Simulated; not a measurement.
# PrSnPd, PBE +U: a self-consistent calculation at fixed positions

Program: an electronic-structure code (development build), plane waves with its own PAW datasets. The cell is a known structure type with other elements put in, at an estimated volume. It was generated, and needn't be a real material.

## Input

Lengths are in Å, energies in eV and positions fractional. Keys for the starting density, mixing and convergence are left out.

```yaml
crystal:
  lattice:
    - [0.0, 3.41659385, 3.41659385]
    - [3.41659385, 0.0, 3.41659385]
    - [3.41659385, 3.41659385, 0.0]
  atoms:
    - { symbol: Pr, position: [0.0, 0.0, 0.0] }
    - { symbol: Sn, position: [0.25, 0.25, 0.25] }
    - { symbol: Pd, position: [0.5, 0.5, 0.5] }
kpoints:
  mp_grid: { grid: [5, 5, 5], shift: [0.0, 0.0, 0.0] }
magnetization:
  spin_polarized: true
scf:
  occupations: { method: fermi_dirac }
hamiltonian:
  pseudopotentials: { kind: paw }
  xc: pbe
  hubbard:
    projectors: all-electron-ortho-atomic
    sites: [{ species: Pr, l: f, u_eff: 2.51 }]
basis:
  ecutwfc: 420
```

## Result

- Free energy: -19932.2785 eV per cell, -6644.0928 eV per atom (its zero depends on the PAW datasets)
- Energy extrapolated to zero smearing: -19932.2261 eV per cell
- Valence electrons: 45
- k-points at the start of the run: 63 (the crystal's symmetry wasn't imposed)
- Spin: collinear
- Total spin moment of the cell: about 2.2 μB

Electrons near each atom are the smooth valence density's integral over a sphere (radii in Å: Pr 1.40, Sn 1.40, Pd 1.40). The spheres may overlap, only waves up to 11 Å⁻¹ are summed, and the values aren't ionic charges. The spin moments are the program's own, from other spheres that don't overlap.

| Atom | Electrons | Spin moment, μB |
|---|---|---|
| Pr 1 | 10.44 | 2.03 |
| Sn 2 | 12.48 | 0.03 |
| Pd 3 | 17.13 | 0.01 |

Eigenvalues of the Hubbard occupation matrices (spin up; spin down):

- Pr 1 4f: 0.01 0.02 0.02 0.03 0.03 0.99 0.99; 0.01 0.01 0.01 0.01 0.01 0.01 0.01

Long-wave Fourier components of the smooth valence density, as the integral over the cell of the density times exp(-iG·r), in electrons:

| h k l | d, Å | Re | Im |
|---|---|---|---|
| 0 0 1 | 3.945 | -6.27 | -9.96 |
| 0 1 0 | 3.945 | -6.26 | -9.97 |
| 1 0 0 | 3.945 | -6.27 | -9.96 |
| 1 1 1 | 3.945 | -6.27 | 9.96 |
| 0 1 1 | 3.417 | 10.3 | 0.00 |
| 1 0 1 | 3.417 | 10.3 | 0.00 |
| 1 1 0 | 3.417 | 10.3 | 0.00 |
| 0 1 -1 | 2.416 | 19.9 | 0.00 |
| 1 0 -1 | 2.416 | 19.9 | 0.00 |
| 1 1 2 | 2.416 | 19.9 | 0.00 |
| 1 2 1 | 2.416 | 19.9 | 0.00 |
| 1 -1 0 | 2.416 | 19.9 | 0.00 |
| 2 1 1 | 2.416 | 19.9 | 0.00 |
| 0 1 2 | 2.060 | -5.02 | 5.35 |

This state isn't known to be the ground state. An open f shell has many self-consistent states, and a run often ends in a higher one.
